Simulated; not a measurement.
# NCa3Bi, a composed functional: a self-consistent calculation at fixed positions

Program: an electronic-structure code (development build), plane waves with its own PAW datasets. The cell is a crystal's, with a point defect. It was generated, and needn't be a real material.

## Input

Lengths are in Å, energies in eV and positions fractional. Keys for the starting density, mixing and convergence are left out.

```yaml
crystal:
  lattice:
    - [4.905422, 0.064314, 0.015372]
    - [0.064314, 4.944041, -0.006061]
    - [0.015372, -0.006061, 4.859587]
  atoms:
    - { symbol: "N", position: [0.496056, 0.487296, 0.497217] }
    - { symbol: Ca, position: [0.005608, 0.004725, 0.002159] }
    - { symbol: Ca, position: [0.005807, 0.496808, 0.494973] }
    - { symbol: Bi, position: [0.509561, 0.007467, 0.490664] }
    - { symbol: Ca, position: [0.506122, 0.49889, 0.010792] }
kpoints:
  mp_grid: { grid: [4, 4, 4], shift: [0.0, 0.0, 0.5] }
magnetization:
  spin_polarized: false
scf:
  occupations: { method: fermi_dirac }
  lower_state_search: "off"
hamiltonian:
  pseudopotentials: { kind: paw }
  xc:
    exchange: { pbe: { weight: 1.0, kappa: 0.913, mu: 0.134 } }
    correlation: pbesol
basis:
  ecutwfc: 420
```

## Result

- Free energy: -18035.7699 eV per cell, -3607.1540 eV per atom (its zero depends on the PAW datasets)
- Energy extrapolated to zero smearing: -18035.7538 eV per cell
- Valence electrons: 50
- k-points at the start of the run: 32
- Spin: not polarised

Electrons near each atom are the smooth valence density's integral over a sphere (radii in Å: N 1.02, Ca 1.40, Bi 1.40). The spheres may overlap, only waves up to 11 Å⁻¹ are summed, and the values aren't ionic charges.

| Atom | Electrons |
|---|---|
| N 1 | 4.71 |
| Ca 2 | 8.47 |
| Ca 3 | 8.57 |
| Bi 4 | 12.92 |
| Ca 5 | 8.59 |

Long-wave Fourier components of the smooth valence density, as its integral over the cell times exp(-iG·r), in electrons:

| h k l | d, Å | Re | Im |
|---|---|---|---|
| 0 1 0 | 4.943 | -0.78 | -1.32 |
| 1 0 0 | 4.904 | -8.35 | 0.32 |
| 0 0 1 | 4.859 | -8.30 | -1.62 |
| 1 1 0 | 3.528 | 0.90 | 0.89 |
| 0 1 -1 | 3.470 | 0.99 | 0.55 |
| 1 0 1 | 3.463 | 6.74 | 0.55 |
| 0 1 1 | 3.461 | 0.91 | 0.69 |
| 1 0 -1 | 3.441 | 6.62 | -0.93 |
| 1 -1 0 | 3.437 | 0.94 | -0.03 |
| 1 1 1 | 2.858 | 20.1 | -1.63 |
| 1 1 -1 | 2.851 | 20.0 | -1.84 |
| 1 -1 1 | 2.814 | 19.8 | -0.39 |
| 1 -1 -1 | 2.798 | 19.7 | -0.60 |
| 0 2 0 | 2.471 | 23.6 | -0.12 |

This state isn't known to be the ground state.
